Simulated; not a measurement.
# I2O4Sr2Bi2, r2SCAN: a self-consistent calculation at fixed positions

Program: an electronic-structure code (development build), plane waves with its own PAW datasets. The cell matches entry 1533335 of the Crystallography Open Database, at 0.990 times its volume per atom.

## Input

Lengths are in Å, energies in eV and positions fractional. Keys for the starting density, mixing and convergence are left out.

```yaml
crystal:
  lattice:
    - [5.852083, 0.0, 0.0]
    - [2.926042, -6.743902, 0.0]
    - [0.0, 0.0, -5.716551]
  atoms:
    - { symbol: I, position: [0.7445, 0.511, 0.75] }
    - { symbol: I, position: [0.2555, 0.489, 0.25] }
    - { symbol: O, position: [0.247, 0.0, 0.0] }
    - { symbol: O, position: [0.753, 0.0, 0.5] }
    - { symbol: O, position: [0.753, 0.0, 0.0] }
    - { symbol: O, position: [0.247, 0.0, 0.5] }
    - { symbol: Sr, position: [0.405, 0.19, 0.75] }
    - { symbol: Sr, position: [0.595, 0.81, 0.25] }
    - { symbol: Bi, position: [0.0739, 0.8522, 0.75] }
    - { symbol: Bi, position: [0.9261, 0.1478, 0.25] }
kpoints:
  mp_grid: { grid: [4, 3, 3], shift: [0.0, 0.5, 0.0] }
magnetization:
  spin_polarized: false
scf:
  occupations: { method: cold, width: 0.02 }
  lower_state_search: "off"
hamiltonian:
  pseudopotentials: { kind: paw }
  xc: r2scan
basis:
  ecutwfc: 500
```

## Result

- Free energy: -49272.2296 eV per cell, -4927.2230 eV per atom (its zero depends on the PAW datasets)
- Energy extrapolated to zero smearing: -49272.2296 eV per cell
- Valence electrons: 108
- k-points at the start of the run: 14
- Spin: not polarised

Electrons near each atom are the smooth valence density's integral over a sphere (radii in Å: I 1.40, O 0.95, Sr 1.40, Bi 1.40). The spheres may overlap, only waves up to 11 Å⁻¹ are summed, and the values aren't ionic charges.

| Atom | Electrons |
|---|---|
| I 1 | 15.16 |
| I 2 | 15.16 |
| O 3 | 5.69 |
| O 4 | 5.69 |
| O 5 | 5.69 |
| O 6 | 5.69 |
| Sr 7 | 8.12 |
| Sr 8 | 8.12 |
| Bi 9 | 12.69 |
| Bi 10 | 12.69 |

Long-wave Fourier components of the smooth valence density, as its integral over the cell times exp(-iG·r), in electrons:

| h k l | d, Å | Re | Im |
|---|---|---|---|
| 0 1 0 | 6.744 | 14.2 | 0.00 |
| 1 0 0 | 5.369 | 8.07 | 0.00 |
| 1 1 0 | 5.369 | 8.07 | 0.00 |
| 0 1 1 | 4.361 | -6.54 | 0.00 |
| 0 1 -1 | 4.361 | 6.54 | 0.00 |
| 1 0 1 | 3.913 | -8.99 | 0.00 |
| 1 0 -1 | 3.913 | 8.99 | 0.00 |
| 1 1 1 | 3.913 | 8.99 | 0.00 |
| 1 1 -1 | 3.913 | -8.99 | 0.00 |
| 1 2 0 | 3.565 | 8.21 | 0.00 |
| 1 -1 0 | 3.565 | 8.21 | 0.00 |
| 0 2 0 | 3.372 | 28.8 | 0.00 |
| 1 2 1 | 3.025 | -45.2 | 0.00 |
| 1 2 -1 | 3.025 | 45.2 | 0.00 |

This state isn't known to be the ground state.
